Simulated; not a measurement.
# O6B2Sc2, a composed functional: a self-consistent calculation at fixed positions

Program: an electronic-structure code (development build), plane waves with its own PAW datasets. The cell is a slab in vacuum. It was generated, and needn't be a real material.

## Input

Lengths are in Å, energies in eV and positions fractional. Keys for the starting density, mixing and convergence are left out.

```yaml
crystal:
  lattice:
    - [4.830414, 0.0, 0.0]
    - [-2.400023, -5.37196, 0.0]
    - [0.0, 0.0, 20.11587588]
  atoms:
    - { symbol: O, position: [0.833374, 0.853663, 0.46781661] }
    - { symbol: O, position: [0.199689, 0.78039, 0.42255182] }
    - { symbol: O, position: [0.291243, 0.912205, 0.52906963] }
    - { symbol: O, position: [0.711269, 0.439262, 0.57744818] }
    - { symbol: O, position: [0.671038, 0.268267, 0.43308383] }
    - { symbol: O, position: [0.178656, 0.377167, 0.5183279] }
    - { symbol: B, position: [0.10415, 0.848615, 0.47674193] }
    - { symbol: B, position: [0.38757, 0.431554, 0.56927256] }
    - { symbol: Sc, position: [0.742958, 0.119955, 0.52468013] }
    - { symbol: Sc, position: [0.399551, 0.51368, 0.42450341] }
kpoints:
  mp_grid: { grid: [4, 4, 1], shift: [0.5, 0.0, 0.0] }
magnetization:
  spin_polarized: false
scf:
  occupations: { method: fermi_dirac }
  lower_state_search: "off"
hamiltonian:
  pseudopotentials: { kind: paw }
  xc: { exchange: r2scan, correlation: pbe }
efield:
  axis: 3
  dipole_correction: true
  amplitude: 0.247
basis:
  ecutwfc: 500
```

## Result

- Free energy: -8011.2431 eV per cell, -801.1243 eV per atom (its zero depends on the PAW datasets)
- Energy extrapolated to zero smearing: -8011.2234 eV per cell
- Valence electrons: 64
- k-points at the start of the run: 8
- Spin: not polarised

Electrons near each atom are the smooth valence density's integral over a sphere (radii in Å: O 0.95, B 1.15, Sc 1.40). The spheres may overlap, only waves up to 11 Å⁻¹ are summed, and the values aren't ionic charges.

| Atom | Electrons |
|---|---|
| O 1 | 5.94 |
| O 2 | 5.93 |
| O 3 | 5.94 |
| O 4 | 5.61 |
| O 5 | 5.55 |
| O 6 | 5.90 |
| B 7 | 6.00 |
| B 8 | 3.44 |
| Sc 9 | 9.83 |
| Sc 10 | 9.23 |

Long-wave Fourier components of the smooth valence density, as its integral over the cell times exp(-iG·r), in electrons:

| h k l | d, Å | Re | Im |
|---|---|---|---|
| 0 0 1 | 20.116 | -59.5 | -4.38 |
| 0 0 2 | 10.058 | 47.4 | 7.36 |
| 0 0 3 | 6.705 | -30.8 | -7.95 |
| 0 1 0 | 5.372 | -3.24 | -2.84 |
| 0 1 1 | 5.190 | 5.69 | 3.57 |
| 0 1 -1 | 5.190 | -2.03 | 2.02 |
| 0 0 4 | 5.029 | 13.9 | 5.96 |
| 0 1 2 | 4.739 | -5.00 | -4.17 |
| 0 1 -2 | 4.739 | 8.79 | -1.15 |
| 1 0 0 | 4.410 | -5.19 | 0.71 |
| 1 -1 0 | 4.401 | -5.42 | -0.23 |
| 1 0 1 | 4.308 | 0.88 | 0.34 |
| 1 0 -1 | 4.308 | 7.58 | -1.93 |
| 1 -1 1 | 4.299 | 6.35 | -1.01 |

This state isn't known to be the ground state.
